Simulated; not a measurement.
# RhLa2Eu8, r2SCAN: a self-consistent calculation at fixed positions

Program: an electronic-structure code (development build), plane waves with its own PAW datasets. The cell is a known structure type with other elements put in, at an estimated volume. It was generated, and needn't be a real material.

## Input

Lengths are in Å, energies in eV and positions fractional. Keys for the starting density, mixing and convergence are left out.

```yaml
crystal:
  lattice:
    - [5.041001, 0.0, 0.0]
    - [0.0, 5.041001, 0.0]
    - [0.0, 0.0, 13.245234]
  atoms:
    - { symbol: Rh, position: [0.0, 0.0, 0.0] }
    - { symbol: La, position: [0.0, 0.0, 0.30627] }
    - { symbol: La, position: [0.0, 0.0, 0.69373] }
    - { symbol: Eu, position: [0.5, 0.0, 0.5] }
    - { symbol: Eu, position: [0.0, 0.5, 0.5] }
    - { symbol: Eu, position: [0.5, 0.0, 0.11788] }
    - { symbol: Eu, position: [0.0, 0.5, 0.11788] }
    - { symbol: Eu, position: [0.5, 0.0, 0.88212] }
    - { symbol: Eu, position: [0.0, 0.5, 0.88212] }
    - { symbol: Eu, position: [0.5, 0.5, 0.30368] }
    - { symbol: Eu, position: [0.5, 0.5, 0.69632] }
kpoints:
  mp_grid: { grid: [4, 4, 2], shift: [0.5, 0.5, 0.5] }
magnetization:
  spin_polarized: false
scf:
  occupations: { method: gaussian, width: 0.1648 }
  lower_state_search: standard
hamiltonian:
  pseudopotentials: { kind: paw }
  xc: r2scan
basis:
  ecutwfc: 500
```

## Result

- Free energy: -89126.4041 eV per cell, -8102.4004 eV per atom (its zero depends on the PAW datasets)
- Energy extrapolated to zero smearing: -89126.2036 eV per cell
- Valence electrons: 175
- k-points at the start of the run: 16 (the crystal's symmetry wasn't imposed)
- Spin: not polarised

Electrons near each atom are the smooth valence density's integral over a sphere (radii in Å: Rh 1.40, La 1.40, Eu 1.40). The spheres may overlap, only waves up to 11 Å⁻¹ are summed, and the values aren't ionic charges.

| Atom | Electrons |
|---|---|
| Rh 1 | 16.34 |
| La 2 | 8.31 |
| La 3 | 8.31 |
| Eu 4 | 14.79 |
| Eu 5 | 14.79 |
| Eu 6 | 14.83 |
| Eu 7 | 14.83 |
| Eu 8 | 14.83 |
| Eu 9 | 14.83 |
| Eu 10 | 14.81 |
| Eu 11 | 14.81 |

Long-wave Fourier components of the smooth valence density, as its integral over the cell times exp(-iG·r), in electrons:

| h k l | d, Å | Re | Im |
|---|---|---|---|
| 0 0 1 | 13.245 | 14.2 | 0.00 |
| 0 0 2 | 6.623 | 13.9 | 0.00 |
| 0 1 0 | 5.041 | 2.33 | 0.00 |
| 1 0 0 | 5.041 | 2.33 | 0.00 |
| 0 1 1 | 4.711 | 17.8 | 0.00 |
| 0 1 -1 | 4.711 | 17.8 | 0.00 |
| 1 0 1 | 4.711 | 17.8 | 0.00 |
| 1 0 -1 | 4.711 | 17.8 | 0.00 |
| 0 0 3 | 4.415 | -9.10 | 0.00 |
| 0 1 2 | 4.011 | 22.6 | 0.00 |
| 0 1 -2 | 4.011 | 22.6 | 0.00 |
| 1 0 2 | 4.011 | 22.6 | 0.00 |
| 1 0 -2 | 4.011 | 22.6 | 0.00 |
| 1 1 0 | 3.564 | -21.5 | 0.00 |

This state isn't known to be the ground state.
